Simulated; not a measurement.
# AsY, r2SCAN: a self-consistent calculation at fixed positions

Program: an electronic-structure code (development build), plane waves with its own PAW datasets. The cell is a known structure type with other elements put in, then strained and with its atoms displaced. It was generated, and needn't be a real material.

## Input

Lengths are in Å, energies in eV and positions fractional. Keys for the starting density, mixing and convergence are left out.

```yaml
crystal:
  lattice:
    - [-0.045976, 2.967114, 2.919512]
    - [2.934304, -0.040769, 2.914305]
    - [2.879814, 2.907418, 0.01372]
  atoms:
    - { symbol: As, position: [0.973871, 0.024972, 0.975237] }
    - { symbol: "Y", position: [0.508514, 0.459769, 0.491952] }
kpoints:
  mp_grid: { grid: [5, 5, 5], shift: [0.0, 0.0, 0.5] }
magnetization:
  spin_polarized: false
scf:
  occupations: { method: fermi_dirac, width: 0.0226 }
  lower_state_search: "off"
hamiltonian:
  pseudopotentials: { kind: paw }
  xc: r2scan
basis:
  ecutwfc: 500
```

## Result

- Free energy: -8727.8317 eV per cell, -4363.9159 eV per atom (its zero depends on the PAW datasets)
- Energy extrapolated to zero smearing: -8727.8317 eV per cell
- Valence electrons: 26
- k-points at the start of the run: 63
- Spin: not polarised

Electrons near each atom are the smooth valence density's integral over a sphere (radii in Å: As 1.40, Y 1.40). The spheres may overlap, only waves up to 11 Å⁻¹ are summed, and the values aren't ionic charges.

| Atom | Electrons |
|---|---|
| As 1 | 14.31 |
| Y 2 | 8.80 |

Long-wave Fourier components of the smooth valence density, as the integral over the cell of the density times exp(-iG·r), in electrons:

| h k l | d, Å | Re | Im |
|---|---|---|---|
| 1 0 0 | 3.428 | 4.93 | 2.14 |
| 0 1 0 | 3.420 | 5.12 | -3.25 |
| 1 1 1 | 3.358 | 5.09 | 0.31 |
| 0 0 1 | 3.337 | 4.91 | 1.40 |
| 1 0 1 | 2.956 | 14.7 | 3.16 |
| 0 1 1 | 2.929 | 14.8 | 1.48 |
| 1 1 0 | 2.910 | 14.9 | 1.05 |
| 1 -1 0 | 2.117 | 10.2 | 1.42 |
| 2 1 1 | 2.081 | 10.0 | 2.97 |
| 1 2 1 | 2.067 | 9.99 | 1.50 |
| 0 1 -1 | 2.067 | 9.97 | -1.65 |
| 1 0 -1 | 2.061 | 10.3 | -0.25 |
| 1 1 2 | 2.046 | 9.74 | 3.15 |
| 2 0 1 | 1.798 | 3.29 | 3.05 |

This state isn't known to be the ground state.
